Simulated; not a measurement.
# Dy4In2Zn9Hg, PBE: a self-consistent calculation at fixed positions

Program: an electronic-structure code (development build), plane waves with its own PAW datasets. The cell is a crystal's, with a point defect. It was generated, and needn't be a real material.

## Input

Lengths are in Å, energies in eV and positions fractional. Keys for the starting density, mixing and convergence are left out.

```yaml
crystal:
  lattice:
    - [4.467516, -0.007611, -0.014378]
    - [2.247843, -8.152154, -0.021891]
    - [0.029152, -0.01611, -9.069433]
  atoms:
    - { symbol: Dy, position: [0.768643, 0.421607, 0.695975] }
    - { symbol: Dy, position: [0.201463, 0.596702, 0.248108] }
    - { symbol: Dy, position: [0.083183, 0.005412, 0.013392] }
    - { symbol: Dy, position: [0.971951, 0.952404, 0.487102] }
    - { symbol: In, position: [0.387567, 0.124717, 0.738389] }
    - { symbol: In, position: [0.545758, 0.889814, 0.221609] }
    - { symbol: Zn, position: [0.269976, 0.620649, 0.875392] }
    - { symbol: Zn, position: [0.778328, 0.362922, 0.399645] }
    - { symbol: Zn, position: [0.695342, 0.384636, 0.080449] }
    - { symbol: Zn, position: [0.187485, 0.604722, 0.606533] }
    - { symbol: Zn, position: [0.361615, 0.320903, 0.962274] }
    - { symbol: Zn, position: [0.666901, 0.674734, 0.469645] }
    - { symbol: Zn, position: [0.579135, 0.683289, 0.01759] }
    - { symbol: Hg, position: [0.398212, 0.32094, 0.506209] }
    - { symbol: Zn, position: [0.722651, 0.769707, 0.767038] }
    - { symbol: Zn, position: [0.467934, 0.202535, 0.20569] }
kpoints:
  mp_grid: { grid: [4, 3, 2], shift: [0.5, 0.5, 0.5] }
magnetization:
  spin_polarized: false
scf:
  occupations: { method: fermi_dirac }
  lower_state_search: "off"
hamiltonian:
  pseudopotentials: { kind: paw }
  xc: pbe
basis:
  ecutwfc: 420
```

## Result

- Free energy: -97286.7556 eV per cell, -6080.4222 eV per atom (its zero depends on the PAW datasets)
- Energy extrapolated to zero smearing: -97285.1504 eV per cell
- Valence electrons: 234
- k-points at the start of the run: 12
- Spin: not polarised

Electrons near each atom are the smooth valence density's integral over a sphere (radii in Å: Dy 1.40, In 1.40, Zn 1.40, Hg 1.40). The spheres may overlap, only waves up to 11 Å⁻¹ are summed, and the values aren't ionic charges.

| Atom | Electrons |
|---|---|
| Dy 1 | 18.06 |
| Dy 2 | 17.90 |
| Dy 3 | 17.87 |
| Dy 4 | 17.82 |
| In 5 | 11.59 |
| In 6 | 11.74 |
| Zn 7 | 11.64 |
| Zn 8 | 12.00 |
| Zn 9 | 11.70 |
| Zn 10 | 11.61 |
| Zn 11 | 11.69 |
| Zn 12 | 11.41 |
| Zn 13 | 11.73 |
| Hg 14 | 19.18 |
| Zn 15 | 11.26 |
| Zn 16 | 11.37 |

Long-wave Fourier components of the smooth valence density, as its integral over the cell times exp(-iG·r), in electrons:

| h k l | d, Å | Re | Im |
|---|---|---|---|
| 0 0 1 | 9.069 | -8.05 | -0.75 |
| 0 1 0 | 8.148 | -28.8 | -1.72 |
| 0 1 1 | 6.072 | 11.5 | -3.61 |
| 0 1 -1 | 6.051 | 10.5 | 12.6 |
| 0 0 2 | 4.535 | 20.3 | -12.4 |
| 1 1 0 | 4.312 | 15.9 | 14.0 |
| 1 0 0 | 4.305 | -24.7 | -3.71 |
| 0 2 0 | 4.074 | 0.26 | 7.16 |
| 0 1 2 | 3.968 | 0.35 | -6.68 |
| 0 1 -2 | 3.956 | 17.4 | -10.8 |
| 1 1 1 | 3.905 | 13.2 | -25.1 |
| 1 0 1 | 3.897 | -16.7 | -9.16 |
| 1 1 -1 | 3.884 | -5.78 | -8.85 |
| 1 0 -1 | 3.881 | -6.82 | -21.0 |

This state isn't known to be the ground state.
